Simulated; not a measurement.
# Mg6Se6, r2SCAN: a self-consistent calculation at fixed positions

Program: an electronic-structure code (development build), plane waves with its own PAW datasets. The cell is a slab in vacuum. It was generated, and needn't be a real material.

## Input

Lengths are in Å, energies in eV and positions fractional. Keys for the starting density, mixing and convergence are left out.

```yaml
crystal:
  lattice:
    - [3.733841, 0.0, 0.0]
    - [1.872466, -3.221316, 0.0]
    - [0.0, 0.0, 30.419486]
  atoms:
    - { symbol: Mg, position: [0.088914, 0.117785, 0.025785] }
    - { symbol: Mg, position: [0.402051, 0.447918, 0.12143] }
    - { symbol: Mg, position: [0.784759, 0.769995, 0.221863] }
    - { symbol: Mg, position: [0.10662, 0.147277, 0.323307] }
    - { symbol: Mg, position: [0.459523, 0.464543, 0.423349] }
    - { symbol: Mg, position: [0.802863, 0.839219, 0.520357] }
    - { symbol: Se, position: [0.739702, 0.744955, 0.074981] }
    - { symbol: Se, position: [0.122932, 0.104265, 0.17411] }
    - { symbol: Se, position: [0.409617, 0.453387, 0.272851] }
    - { symbol: Se, position: [0.760691, 0.819348, 0.371532] }
    - { symbol: Se, position: [0.146358, 0.149063, 0.471899] }
    - { symbol: Se, position: [0.477426, 0.501831, 0.569731] }
kpoints:
  mp_grid: { grid: [6, 6, 1], shift: [0.5, 0.5, 0.0] }
magnetization:
  spin_polarized: false
scf:
  occupations: { method: fermi_dirac }
  lower_state_search: "off"
hamiltonian:
  pseudopotentials: { kind: paw }
  xc: r2scan
basis:
  ecutwfc: 500
```

## Result

- Free energy: -44439.9651 eV per cell, -3703.3304 eV per atom (its zero depends on the PAW datasets)
- Energy extrapolated to zero smearing: -44439.9050 eV per cell
- Valence electrons: 156
- k-points at the start of the run: 18
- Spin: not polarised

Electrons near each atom are the smooth valence density's integral over a sphere (radii in Å: Mg 1.40, Se 1.40). The spheres may overlap, only waves up to 11 Å⁻¹ are summed, and the values aren't ionic charges.

| Atom | Electrons |
|---|---|
| Mg 1 | 8.84 |
| Mg 2 | 9.11 |
| Mg 3 | 9.10 |
| Mg 4 | 9.11 |
| Mg 5 | 9.08 |
| Mg 6 | 9.14 |
| Se 7 | 15.39 |
| Se 8 | 15.37 |
| Se 9 | 15.37 |
| Se 10 | 15.38 |
| Se 11 | 15.39 |
| Se 12 | 14.92 |

Long-wave Fourier components of the smooth valence density, as its integral over the cell times exp(-iG·r), in electrons:

| h k l | d, Å | Re | Im |
|---|---|---|---|
| 0 0 1 | 30.419 | -26.3 | -75.2 |
| 0 0 2 | 15.210 | 18.8 | -14.9 |
| 0 0 3 | 10.140 | -15.4 | -9.53 |
| 0 0 4 | 7.605 | 4.23 | -19.6 |
| 0 0 5 | 6.084 | -2.67 | 0.03 |
| 0 0 6 | 5.070 | -7.03 | -12.6 |
| 0 0 7 | 4.346 | 1.38 | -5.46 |
| 0 0 8 | 3.802 | -9.60 | 0.88 |
| 0 0 9 | 3.380 | -5.37 | -11.5 |
| 1 1 0 | 3.233 | -3.28 | -4.67 |
| 1 0 0 | 3.228 | -2.98 | -2.45 |
| 0 1 0 | 3.221 | -1.51 | 1.22 |
| 1 1 1 | 3.215 | -8.80 | -0.27 |
| 1 1 -1 | 3.215 | -7.04 | -18.4 |

This state isn't known to be the ground state.
